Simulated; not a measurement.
# CaRb2Ge2, PBE: a self-consistent calculation at fixed positions

Program: an electronic-structure code (development build), plane waves with its own PAW datasets. The cell is a slab in vacuum. It was generated, and needn't be a real material.

## Input

Lengths are in Å, energies in eV and positions fractional. Keys for the starting density, mixing and convergence are left out.

```yaml
crystal:
  lattice:
    - [4.862859, 0.0, 0.0]
    - [-0.065193, -8.269582, 0.0]
    - [0.0, 0.0, 19.65872089]
  atoms:
    - { symbol: Ca, position: [0.895536, 0.021899, 0.43237808] }
    - { symbol: Rb, position: [0.874458, 0.642725, 0.56311843] }
    - { symbol: Rb, position: [0.427719, 0.36309, 0.49452937] }
    - { symbol: Ge, position: [0.914491, 0.25972, 0.56762192] }
    - { symbol: Ge, position: [0.437394, 0.763269, 0.51018277] }
kpoints:
  mp_grid: { grid: [4, 2, 1], shift: [0.0, 0.5, 0.0] }
magnetization:
  spin_polarized: false
scf:
  occupations: { method: fermi_dirac, width: 0.0564 }
  lower_state_search: "off"
hamiltonian:
  pseudopotentials: { kind: paw }
  xc: pbe
efield:
  axis: 3
  dipole_correction: true
  amplitude: 0.093
basis:
  ecutwfc: 420
```

## Result

- Free energy: -16935.8865 eV per cell, -3387.1773 eV per atom (its zero depends on the PAW datasets)
- Energy extrapolated to zero smearing: -16935.8323 eV per cell
- Valence electrons: 56
- k-points at the start of the run: 4
- Spin: not polarised

Electrons near each atom are the smooth valence density's integral over a sphere (radii in Å: Ca 1.40, Rb 1.40, Ge 1.40). The spheres may overlap, only waves up to 11 Å⁻¹ are summed, and the values aren't ionic charges.

| Atom | Electrons |
|---|---|
| Ca 1 | 8.27 |
| Rb 2 | 7.60 |
| Rb 3 | 7.52 |
| Ge 4 | 12.61 |
| Ge 5 | 12.70 |

Long-wave Fourier components of the smooth valence density, as its integral over the cell times exp(-iG·r), in electrons:

| h k l | d, Å | Re | Im |
|---|---|---|---|
| 0 0 1 | 19.659 | -52.3 | 5.69 |
| 0 0 2 | 9.829 | 42.4 | -10.2 |
| 0 1 0 | 8.270 | -0.88 | -1.03 |
| 0 1 1 | 7.623 | 2.84 | -5.18 |
| 0 1 -1 | 7.623 | -0.56 | 5.60 |
| 0 0 3 | 6.553 | -29.1 | 12.7 |
| 0 1 2 | 6.328 | -4.64 | 11.4 |
| 0 1 -2 | 6.328 | 1.00 | -7.39 |
| 0 1 3 | 5.136 | 5.68 | -16.1 |
| 0 1 -3 | 5.136 | -0.34 | 6.17 |
| 0 0 4 | 4.915 | 15.6 | -12.8 |
| 1 0 0 | 4.863 | 3.82 | 7.76 |
| 1 0 1 | 4.720 | -4.23 | -3.42 |
| 1 0 -1 | 4.720 | 0.06 | -9.43 |

This state isn't known to be the ground state.
